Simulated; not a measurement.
# Bi2Cl4Cu2SSe, a composed functional: a self-consistent calculation at fixed positions

Program: an electronic-structure code (development build), plane waves with its own PAW datasets. The cell is a crystal's, with a point defect. It was generated, and needn't be a real material.

## Input

Lengths are in Å, energies in eV and positions fractional. Keys for the starting density, mixing and convergence are left out.

```yaml
crystal:
  lattice:
    - [4.049867, -0.028942, -0.019478]
    - [2.071552, -6.514934, -0.032349]
    - [0.04219, -0.030406, -8.913053]
  atoms:
    - { symbol: Bi, position: [0.30587, 0.405036, 0.747365] }
    - { symbol: Bi, position: [0.683891, 0.593686, 0.25077] }
    - { symbol: Cl, position: [0.366544, 0.304174, 0.437415] }
    - { symbol: Cl, position: [0.652573, 0.702292, 0.92879] }
    - { symbol: Cl, position: [0.640084, 0.708347, 0.559128] }
    - { symbol: Cl, position: [0.356093, 0.295932, 0.061677] }
    - { symbol: Cu, position: [0.997136, 0.000488, 0.49866] }
    - { symbol: Cu, position: [0.998347, 0.998848, 0.996792] }
    - { symbol: S, position: [0.941891, 0.126323, 0.747154] }
    - { symbol: Se, position: [0.050098, 0.874182, 0.245126] }
kpoints:
  mp_grid: { grid: [5, 3, 2], shift: [0.5, 0.0, 0.0] }
magnetization:
  spin_polarized: false
scf:
  occupations: { method: fermi_dirac }
  lower_state_search: "off"
hamiltonian:
  pseudopotentials: { kind: paw }
  xc:
    exchange: { pbe: { weight: 1.0, kappa: 1.006, mu: 0.2783 } }
    correlation: pbe
basis:
  ecutwfc: 420
```

## Result

- Free energy: -49113.3697 eV per cell, -4911.3370 eV per atom (its zero depends on the PAW datasets)
- Energy extrapolated to zero smearing: -49113.3681 eV per cell
- Valence electrons: 118
- k-points at the start of the run: 16
- Spin: not polarised

Electrons near each atom are the smooth valence density's integral over a sphere (radii in Å: Bi 1.40, Cl 1.28, Cu 1.40, S 1.32, Se 1.40). The spheres may overlap, only waves up to 11 Å⁻¹ are summed, and the values aren't ionic charges.

| Atom | Electrons |
|---|---|
| Bi 1 | 12.52 |
| Bi 2 | 12.58 |
| Cl 3 | 6.19 |
| Cl 4 | 6.18 |
| Cl 5 | 6.19 |
| Cl 6 | 6.19 |
| Cu 7 | 18.27 |
| Cu 8 | 18.30 |
| S 9 | 5.33 |
| Se 10 | 15.13 |

Long-wave Fourier components of the smooth valence density, as its integral over the cell times exp(-iG·r), in electrons:

| h k l | d, Å | Re | Im |
|---|---|---|---|
| 0 0 1 | 8.913 | -0.09 | -9.28 |
| 0 1 0 | 6.500 | 21.3 | 6.86 |
| 0 1 1 | 5.269 | 18.3 | -5.88 |
| 0 1 -1 | 5.235 | -17.1 | 6.48 |
| 0 0 2 | 4.456 | 9.04 | 0.33 |
| 1 1 0 | 3.882 | 32.0 | 4.96 |
| 1 0 0 | 3.851 | 28.4 | -2.04 |
| 0 1 2 | 3.687 | 32.2 | -6.20 |
| 0 1 -2 | 3.664 | 32.6 | -6.29 |
| 1 1 1 | 3.574 | -5.56 | -8.32 |
| 1 1 -1 | 3.545 | 5.22 | 8.48 |
| 1 0 1 | 3.544 | 7.57 | -7.75 |
| 1 0 -1 | 3.526 | -5.80 | 7.26 |
| 0 2 0 | 3.250 | 23.3 | 9.07 |

This state isn't known to be the ground state.
